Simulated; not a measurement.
# F6Rb2Th, PBE: a self-consistent calculation at fixed positions

Program: an electronic-structure code (development build), plane waves with its own PAW datasets. The cell is strained, with displaced atoms. It was generated, and needn't be a real material.

## Input

Lengths are in Å, energies in eV and positions fractional. Keys for the starting density, mixing and convergence are left out.

```yaml
crystal:
  lattice:
    - [3.474363, 6.053517, -0.000972]
    - [-3.501756, 6.069333, -0.004676]
    - [0.002071, -0.001823, 3.910353]
  atoms:
    - { symbol: F, position: [0.220353, 0.787916, 0.4978] }
    - { symbol: F, position: [0.783788, 0.995778, 0.503288] }
    - { symbol: F, position: [0.99937, 0.214245, 0.495206] }
    - { symbol: Rb, position: [0.332159, 0.33881, 0.505984] }
    - { symbol: Rb, position: [0.671558, 0.665315, 0.509242] }
    - { symbol: F, position: [0.639897, 0.361057, 0.999244] }
    - { symbol: F, position: [0.36259, 7.7e-05, 0.002699] }
    - { symbol: F, position: [0.997088, 0.64046, 0.99064] }
    - { symbol: Th, position: [0.005439, 0.989877, 0.014877] }
kpoints:
  mp_grid: { grid: [3, 3, 5], shift: [0.5, 0.5, 0.0] }
magnetization:
  spin_polarized: false
scf:
  occupations: { method: fermi_dirac }
  lower_state_search: "off"
hamiltonian:
  pseudopotentials: { kind: paw }
  xc: pbe
basis:
  ecutwfc: 420
```

## Result

- Free energy: -24633.5126 eV per cell, -2737.0570 eV per atom (its zero depends on the PAW datasets)
- Energy extrapolated to zero smearing: -24633.5126 eV per cell
- Valence electrons: 72
- k-points at the start of the run: 23
- Spin: not polarised

Electrons near each atom are the smooth valence density's integral over a sphere (radii in Å: F 0.96, Rb 1.40, Th 1.40). The spheres may overlap, only waves up to 11 Å⁻¹ are summed, and the values aren't ionic charges.

| Atom | Electrons |
|---|---|
| F 1 | 6.72 |
| F 2 | 6.71 |
| F 3 | 6.70 |
| Rb 4 | 7.47 |
| Rb 5 | 7.47 |
| F 6 | 6.66 |
| F 7 | 6.66 |
| F 8 | 6.67 |
| Th 9 | 8.31 |

Long-wave Fourier components of the smooth valence density, as its integral over the cell times exp(-iG·r), in electrons:

| h k l | d, Å | Re | Im |
|---|---|---|---|
| 1 1 0 | 6.061 | 8.75 | 0.07 |
| 0 1 0 | 6.058 | 8.92 | 0.79 |
| 1 0 0 | 6.035 | 8.91 | 0.00 |
| 0 0 1 | 3.910 | -5.31 | 0.13 |
| 1 2 0 | 3.503 | 3.45 | -6.06 |
| 2 1 0 | 3.490 | 2.96 | 5.37 |
| 1 -1 0 | 3.488 | 3.55 | -6.56 |
| 0 1 -1 | 3.288 | -0.34 | 1.04 |
| 1 1 -1 | 3.287 | -0.22 | 1.10 |
| 1 1 1 | 3.284 | -1.31 | -0.65 |
| 0 1 1 | 3.283 | -1.14 | -0.81 |
| 1 0 1 | 3.282 | -1.20 | -0.45 |
| 1 0 -1 | 3.281 | -0.40 | 0.38 |
| 2 2 0 | 3.031 | -1.17 | -0.61 |

This state isn't known to be the ground state.
